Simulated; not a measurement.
# CsSbP6, r2SCAN: a self-consistent calculation at fixed positions

Program: an electronic-structure code (development build), plane waves with its own PAW datasets. The cell is a known structure type with other elements put in, at an estimated volume. It was generated, and needn't be a real material.

## Input

Lengths are in Å, energies in eV and positions fractional. Keys for the starting density, mixing and convergence are left out.

```yaml
crystal:
  lattice:
    - [4.298432, 2.481703, 2.995057]
    - [-4.298432, 2.481703, 2.995057]
    - [0.0, -4.963406, 2.995057]
  atoms:
    - { symbol: Cs, position: [0.5, 0.5, 0.5] }
    - { symbol: Sb, position: [0.0, 0.0, 0.0] }
    - { symbol: P, position: [0.1993, 0.2839, 0.9179] }
    - { symbol: P, position: [0.9179, 0.1993, 0.2839] }
    - { symbol: P, position: [0.2839, 0.9179, 0.1993] }
    - { symbol: P, position: [0.8007, 0.7161, 0.0821] }
    - { symbol: P, position: [0.0821, 0.8007, 0.7161] }
    - { symbol: P, position: [0.7161, 0.0821, 0.8007] }
kpoints:
  mp_grid: { grid: [3, 3, 3], shift: [0.0, 0.0, 0.0] }
magnetization:
  spin_polarized: false
scf:
  occupations: { method: fermi_dirac }
  lower_state_search: "off"
hamiltonian:
  pseudopotentials: { kind: paw }
  xc: r2scan
basis:
  ecutwfc: 500
```

## Result

- Free energy: -16717.5254 eV per cell, -2089.6907 eV per atom (its zero depends on the PAW datasets)
- Energy extrapolated to zero smearing: -16717.4748 eV per cell
- Valence electrons: 54
- k-points at the start of the run: 6
- Spin: not polarised

Electrons near each atom are the smooth valence density's integral over a sphere (radii in Å: Cs 1.40, Sb 1.40, P 1.39). The spheres may overlap, only waves up to 11 Å⁻¹ are summed, and the values aren't ionic charges.

| Atom | Electrons |
|---|---|
| Cs 1 | 6.72 |
| Sb 2 | 15.63 |
| P 3 | 4.68 |
| P 4 | 4.68 |
| P 5 | 4.68 |
| P 6 | 4.68 |
| P 7 | 4.68 |
| P 8 | 4.68 |

Long-wave Fourier components of the smooth valence density, as its integral over the cell times exp(-iG·r), in electrons:

| h k l | d, Å | Re | Im |
|---|---|---|---|
| 0 0 1 | 5.733 | 13.5 | 0.00 |
| 0 1 0 | 5.733 | 13.5 | 0.00 |
| 1 0 0 | 5.733 | 13.5 | 0.00 |
| 0 1 -1 | 4.298 | 16.3 | 0.00 |
| 1 0 -1 | 4.298 | 16.3 | 0.00 |
| 1 -1 0 | 4.298 | 16.3 | 0.00 |
| 0 1 1 | 3.846 | 15.1 | 0.00 |
| 1 0 1 | 3.846 | 15.1 | 0.00 |
| 1 1 0 | 3.846 | 15.1 | 0.00 |
| 1 1 -1 | 3.439 | 8.46 | 0.00 |
| 1 -1 1 | 3.439 | 8.46 | 0.00 |
| 1 -1 -1 | 3.439 | 8.46 | 0.00 |
| 1 1 1 | 2.995 | -2.18 | 0.00 |
| 0 0 2 | 2.866 | 7.39 | 0.00 |

This state isn't known to be the ground state.
